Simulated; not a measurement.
# CsBa3Sb4Zn2, r2SCAN: a self-consistent calculation at fixed positions

Program: an electronic-structure code (development build), plane waves with its own PAW datasets. The cell is a crystal's, with a point defect. It was generated, and needn't be a real material.

## Input

Lengths are in Å, energies in eV and positions fractional. Keys for the starting density, mixing and convergence are left out.

```yaml
crystal:
  lattice:
    - [0.02925, 0.009224, 6.919111]
    - [7.051024, -3.464232, 3.484489]
    - [7.100198, 3.618344, -3.425091]
  atoms:
    - { symbol: Cs, position: [0.299345, 0.05113, 0.629156] }
    - { symbol: Ba, position: [0.704085, 0.917168, 0.35066] }
    - { symbol: Ba, position: [0.218854, 0.620728, 0.096258] }
    - { symbol: Ba, position: [0.769351, 0.31646, 0.968645] }
    - { symbol: Sb, position: [0.286771, 0.809636, 0.42469] }
    - { symbol: Sb, position: [0.667356, 0.232712, 0.544699] }
    - { symbol: Sb, position: [0.188355, 0.411491, 0.840611] }
    - { symbol: Sb, position: [0.784874, 0.588147, 0.182726] }
    - { symbol: Zn, position: [0.249078, 0.50413, 0.504204] }
    - { symbol: Zn, position: [0.683474, 0.527699, 0.461263] }
kpoints:
  mp_grid: { grid: [4, 3, 3], shift: [0.0, 0.5, 0.0] }
magnetization:
  spin_polarized: false
scf:
  occupations: { method: cold, width: 0.2163 }
  lower_state_search: "off"
hamiltonian:
  pseudopotentials: { kind: paw }
  xc: r2scan
basis:
  ecutwfc: 500
```

## Result

- Free energy: -56233.8047 eV per cell, -5623.3805 eV per atom (its zero depends on the PAW datasets)
- Energy extrapolated to zero smearing: -56233.8209 eV per cell
- Valence electrons: 123
- k-points at the start of the run: 19
- Spin: not polarised

Electrons near each atom are the smooth valence density's integral over a sphere (radii in Å: Cs 1.40, Ba 1.40, Sb 1.40, Zn 1.40). The spheres may overlap, only waves up to 11 Å⁻¹ are summed, and the values aren't ionic charges.

| Atom | Electrons |
|---|---|
| Cs 1 | 6.75 |
| Ba 2 | 7.37 |
| Ba 3 | 7.44 |
| Ba 4 | 7.36 |
| Sb 5 | 13.32 |
| Sb 6 | 13.33 |
| Sb 7 | 13.16 |
| Sb 8 | 13.19 |
| Zn 9 | 11.27 |
| Zn 10 | 11.41 |

Long-wave Fourier components of the smooth valence density, as its integral over the cell times exp(-iG·r), in electrons:

| h k l | d, Å | Re | Im |
|---|---|---|---|
| 0 1 1 | 7.074 | 20.2 | -1.36 |
| 0 0 1 | 6.395 | -29.0 | -9.49 |
| 0 1 0 | 6.284 | -33.3 | 1.21 |
| 1 1 0 | 6.236 | 5.43 | 1.04 |
| 1 0 -1 | 6.195 | 1.27 | -0.01 |
| 1 0 0 | 4.958 | -7.30 | -1.05 |
| 1 1 -1 | 4.946 | -5.49 | 3.46 |
| 1 1 1 | 4.102 | -27.5 | -1.88 |
| 1 0 -2 | 4.071 | -21.9 | -1.50 |
| 1 2 0 | 4.036 | 18.9 | -6.01 |
| 1 -1 -1 | 4.020 | 18.6 | 6.96 |
| 0 1 2 | 3.967 | -13.2 | -7.00 |
| 1 2 1 | 3.912 | 6.87 | 1.30 |
| 0 2 1 | 3.888 | -15.1 | -2.38 |

This state isn't known to be the ground state.
